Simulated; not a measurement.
# AlLiSi, PBE: a self-consistent calculation at fixed positions

Program: an electronic-structure code (development build), plane waves with its own PAW datasets. The cell matches entry 8103924 of the Crystallography Open Database, at 0.981 times its volume per atom.

## Input

Lengths are in Å, energies in eV and positions fractional. Keys for the starting density, mixing and convergence are left out.

```yaml
crystal:
  lattice:
    - [0.0, 2.946458, 2.946458]
    - [2.946458, 0.0, 2.946458]
    - [2.946458, 2.946458, 0.0]
  atoms:
    - { symbol: Al, position: [0.0, 0.0, 0.0] }
    - { symbol: Li, position: [0.5, 0.5, 0.5] }
    - { symbol: Si, position: [0.25, 0.25, 0.25] }
kpoints:
  mp_grid: { grid: [5, 5, 5], shift: [0.0, 0.0, 0.0] }
magnetization:
  spin_polarized: false
scf:
  occupations: { method: fermi_dirac, width: 0.0478 }
  lower_state_search: "off"
hamiltonian:
  pseudopotentials: { kind: paw }
  xc: pbe
basis:
  ecutwfc: 420
```

## Result

- Free energy: -1378.6106 eV per cell, -459.5369 eV per atom (its zero depends on the PAW datasets)
- Energy extrapolated to zero smearing: -1378.6100 eV per cell
- Valence electrons: 10
- k-points at the start of the run: 10
- Spin: not polarised

Electrons near each atom are the smooth valence density's integral over a sphere (radii in Å: Al 1.40, Li 1.40, Si 1.40). The spheres may overlap, only waves up to 11 Å⁻¹ are summed, and the values aren't ionic charges.

| Atom | Electrons |
|---|---|
| Al 1 | 2.12 |
| Li 2 | 2.94 |
| Si 3 | 3.49 |

Long-wave Fourier components of the smooth valence density, as its integral over the cell times exp(-iG·r), in electrons:

| h k l | d, Å | Re | Im |
|---|---|---|---|
| 0 0 1 | 3.402 | -1.20 | -1.56 |
| 0 1 0 | 3.402 | -1.20 | -1.56 |
| 1 0 0 | 3.402 | -1.20 | -1.56 |
| 1 1 1 | 3.402 | -1.20 | 1.56 |
| 0 1 1 | 2.946 | 1.22 | 0.00 |
| 1 0 1 | 2.946 | 1.22 | 0.00 |
| 1 1 0 | 2.946 | 1.22 | 0.00 |
| 0 1 -1 | 2.083 | 1.48 | 0.00 |
| 1 0 -1 | 2.083 | 1.48 | 0.00 |
| 1 1 2 | 2.083 | 1.48 | 0.00 |
| 1 -1 0 | 2.083 | 1.48 | 0.00 |
| 1 2 1 | 2.083 | 1.48 | 0.00 |
| 2 1 1 | 2.083 | 1.48 | 0.00 |
| 0 1 2 | 1.777 | -1.58 | -0.21 |

This state isn't known to be the ground state.
